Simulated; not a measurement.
# P10La2, a composed functional: a self-consistent calculation at fixed positions

Program: an electronic-structure code (development build), plane waves with its own PAW datasets. The cell is strained, with displaced atoms. It was generated, and needn't be a real material.

## Input

Lengths are in Å, energies in eV and positions fractional. Keys for the starting density, mixing and convergence are left out.

```yaml
crystal:
  lattice:
    - [4.857818, 0.006938, -0.016095]
    - [0.013737, 9.512283, 0.077437]
    - [-1.483023, 0.040967, 5.336719]
  atoms:
    - { symbol: P, position: [0.209345, 0.248908, 0.574988] }
    - { symbol: P, position: [0.795015, 0.745971, 0.42499] }
    - { symbol: La, position: [0.444473, 0.252645, 0.122337] }
    - { symbol: La, position: [0.528213, 0.74689, 0.886897] }
    - { symbol: P, position: [0.794268, 0.03731, 0.886556] }
    - { symbol: P, position: [0.216906, 0.551055, 0.101093] }
    - { symbol: P, position: [0.202658, 0.95528, 0.10432] }
    - { symbol: P, position: [0.799735, 0.455606, 0.90618] }
    - { symbol: P, position: [0.871043, 0.088518, 0.531819] }
    - { symbol: P, position: [0.132906, 0.58284, 0.472392] }
    - { symbol: P, position: [0.127069, 0.903356, 0.464782] }
    - { symbol: P, position: [0.87634, 0.405031, 0.531136] }
kpoints:
  mp_grid: { grid: [4, 2, 4], shift: [0.0, 0.5, 0.5] }
magnetization:
  spin_polarized: false
scf:
  occupations: { method: fermi_dirac }
  lower_state_search: "off"
hamiltonian:
  pseudopotentials: { kind: paw }
  xc: { exchange: r2scan, correlation: pbe }
basis:
  ecutwfc: 500
```

## Result

- Free energy: -20128.4908 eV per cell, -1677.3742 eV per atom (its zero depends on the PAW datasets)
- Energy extrapolated to zero smearing: -20128.4725 eV per cell
- Valence electrons: 72
- k-points at the start of the run: 16
- Spin: not polarised

Electrons near each atom are the smooth valence density's integral over a sphere (radii in Å: P 1.39, La 1.40). The spheres may overlap, only waves up to 11 Å⁻¹ are summed, and the values aren't ionic charges.

| Atom | Electrons |
|---|---|
| P 1 | 4.84 |
| P 2 | 4.80 |
| La 3 | 8.18 |
| La 4 | 8.21 |
| P 5 | 4.83 |
| P 6 | 4.76 |
| P 7 | 4.83 |
| P 8 | 4.68 |
| P 9 | 4.90 |
| P 10 | 4.89 |
| P 11 | 4.92 |
| P 12 | 4.91 |

Long-wave Fourier components of the smooth valence density, as its integral over the cell times exp(-iG·r), in electrons:

| h k l | d, Å | Re | Im |
|---|---|---|---|
| 0 1 0 | 9.511 | -0.43 | 0.29 |
| 0 0 1 | 5.331 | 2.37 | -0.29 |
| 0 2 0 | 4.756 | -3.89 | 0.13 |
| 0 1 1 | 4.683 | -3.05 | 0.81 |
| 1 0 0 | 4.676 | 0.80 | -1.33 |
| 0 1 -1 | 4.619 | 2.54 | 0.34 |
| 1 1 0 | 4.208 | -0.90 | -0.05 |
| 1 -1 0 | 4.184 | 1.57 | 0.58 |
| 1 0 -1 | 4.111 | -7.28 | -0.85 |
| 1 -1 -1 | 3.782 | 8.87 | 0.82 |
| 1 1 -1 | 3.765 | -7.56 | -0.99 |
| 0 2 1 | 3.578 | -0.24 | 0.32 |
| 0 2 -1 | 3.521 | -0.81 | -0.38 |
| 1 2 0 | 3.346 | 12.2 | 1.27 |

This state isn't known to be the ground state.
